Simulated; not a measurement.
# F6KRb2Ge, r2SCAN: a self-consistent calculation at fixed positions

Program: an electronic-structure code (development build), plane waves with its own PAW datasets. The cell is a slab in vacuum. It was generated, and needn't be a real material.

## Input

Lengths are in Å, energies in eV and positions fractional. Keys for the starting density, mixing and convergence are left out.

```yaml
crystal:
  lattice:
    - [6.657364, 0.0, 0.0]
    - [3.794941, -5.611361, 0.0]
    - [0.0, 0.0, 15.912798]
  atoms:
    - { symbol: F, position: [0.459201, 0.967353, 0.210099] }
    - { symbol: F, position: [0.993547, 0.441645, 0.214724] }
    - { symbol: F, position: [0.818886, 0.288834, 0.042163] }
    - { symbol: F, position: [0.297814, 0.81814, 0.045906] }
    - { symbol: F, position: [0.299898, 0.265132, 0.047764] }
    - { symbol: F, position: [0.988603, 0.967207, 0.205353] }
    - { symbol: K, position: [0.821477, 0.796778, 0.299234] }
    - { symbol: Rb, position: [0.472455, 0.48792, 0.20753] }
    - { symbol: Rb, position: [0.797719, 0.802821, 0.042474] }
    - { symbol: Ge, position: [0.139065, 0.127985, 0.136424] }
kpoints:
  mp_grid: { grid: [3, 3, 1], shift: [0.5, 0.5, 0.0] }
magnetization:
  spin_polarized: false
scf:
  occupations: { method: gaussian, width: 0.0269 }
  lower_state_search: "off"
hamiltonian:
  pseudopotentials: { kind: paw }
  xc: r2scan
basis:
  ecutwfc: 500
```

## Result

- Free energy: -17265.5395 eV per cell, -1726.5539 eV per atom (its zero depends on the PAW datasets)
- Energy extrapolated to zero smearing: -17265.5372 eV per cell
- Valence electrons: 83
- k-points at the start of the run: 5
- Spin: not polarised

Electrons near each atom are the smooth valence density's integral over a sphere (radii in Å: F 0.96, K 1.40, Rb 1.40, Ge 1.40). The spheres may overlap, only waves up to 11 Å⁻¹ are summed, and the values aren't ionic charges.

| Atom | Electrons |
|---|---|
| F 1 | 6.69 |
| F 2 | 6.69 |
| F 3 | 6.60 |
| F 4 | 6.61 |
| F 5 | 6.62 |
| F 6 | 6.69 |
| K 7 | 7.87 |
| Rb 8 | 7.43 |
| Rb 9 | 7.42 |
| Ge 10 | 12.37 |

Long-wave Fourier components of the smooth valence density, as its integral over the cell times exp(-iG·r), in electrons:

| h k l | d, Å | Re | Im |
|---|---|---|---|
| 0 0 1 | 15.913 | 42.7 | -55.3 |
| 0 0 2 | 7.956 | -8.93 | -37.3 |
| 1 1 0 | 5.930 | -7.18 | -11.2 |
| 0 1 0 | 5.611 | 13.2 | -2.65 |
| 1 1 1 | 5.557 | -6.74 | -5.70 |
| 1 1 -1 | 5.557 | 7.18 | -17.4 |
| 1 0 0 | 5.515 | 11.8 | -5.09 |
| 0 0 3 | 5.304 | -4.76 | -2.57 |
| 0 1 1 | 5.292 | 7.15 | -17.3 |
| 0 1 -1 | 5.292 | 7.95 | 0.73 |
| 1 0 1 | 5.211 | 1.48 | -17.7 |
| 1 0 -1 | 5.211 | 7.82 | 0.50 |
| 1 1 2 | 4.755 | -12.1 | -3.94 |
| 1 1 -2 | 4.755 | 19.1 | 0.06 |

This state isn't known to be the ground state.
